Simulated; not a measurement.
# Al4Nb2, LDA with spin-orbit coupling: a self-consistent calculation at fixed positions

Program: an electronic-structure code (development build), plane waves with its own PAW datasets. The cell is a known structure type with other elements put in, then strained and with its atoms displaced. It was generated, and needn't be a real material.

## Input

Lengths are in Å, energies in eV and positions fractional. Keys for the starting density, mixing and convergence are left out.

```yaml
crystal:
  lattice:
    - [0.00513, 3.84, 3.646299]
    - [3.586645, 0.059682, 3.591747]
    - [3.644494, 3.843297, 0.001833]
  atoms:
    - { symbol: Al, position: [0.624091, 0.626333, 0.621109] }
    - { symbol: Al, position: [0.13928, 0.619363, 0.613108] }
    - { symbol: Al, position: [0.627458, 0.615095, 0.137652] }
    - { symbol: Al, position: [0.622386, 0.127005, 0.624065] }
    - { symbol: Nb, position: [0.991702, 0.004997, 0.000916], spin: 1, spin_axis: [0.68809, 0.72562, 0.00035] }
    - { symbol: Nb, position: [0.246149, 0.257278, 0.251476], spin: 1, spin_axis: [0.68809, 0.72562, 0.00035] }
kpoints:
  mp_grid: { grid: [4, 4, 4], shift: [0.5, 0.0, 0.5] }
magnetization:
  noncollinear: true
  spin_orbit: true
scf:
  occupations: { method: gaussian, width: 0.2215 }
hamiltonian:
  pseudopotentials: { kind: paw_fr }
  xc: lda
basis:
  ecutwfc: 420
```

## Result

- Free energy: -10939.7434 eV per cell, -1823.2906 eV per atom (its zero depends on the PAW datasets)
- Energy extrapolated to zero smearing: -10939.7046 eV per cell
- Valence electrons: 38
- k-points at the start of the run: 64
- Spin: spinor wavefunctions, with every site's spin moment under 0.01 μB

Electrons near each atom are the smooth valence density's integral over a sphere (radii in Å: Al 1.40, Nb 1.40). The spheres may overlap, only waves up to 11 Å⁻¹ are summed, and the values aren't ionic charges.

| Atom | Electrons |
|---|---|
| Al 1 | 2.41 |
| Al 2 | 2.42 |
| Al 3 | 2.42 |
| Al 4 | 2.43 |
| Nb 5 | 11.21 |
| Nb 6 | 11.21 |

Long-wave Fourier components of the smooth valence density, as its integral over the cell times exp(-iG·r), in electrons:

| h k l | d, Å | Re | Im |
|---|---|---|---|
| 0 0 1 | 4.270 | 7.01 | -7.54 |
| 1 1 1 | 4.269 | 7.55 | 7.45 |
| 1 0 0 | 4.265 | 7.39 | -6.90 |
| 0 1 0 | 4.180 | 6.69 | -7.61 |
| 1 0 1 | 3.811 | 0.20 | 0.27 |
| 1 1 0 | 3.618 | 0.12 | 0.35 |
| 0 1 1 | 3.612 | 0.18 | 0.16 |
| 1 1 2 | 2.644 | 11.6 | -0.12 |
| 2 1 1 | 2.644 | 11.6 | 0.36 |
| 0 1 -1 | 2.604 | 11.3 | -0.41 |
| 1 -1 0 | 2.600 | 11.2 | 0.88 |
| 1 0 -1 | 2.575 | 11.1 | 0.53 |
| 1 2 1 | 2.538 | 10.9 | -0.49 |
| 2 1 2 | 2.293 | 4.58 | -4.40 |

This state isn't known to be the ground state.
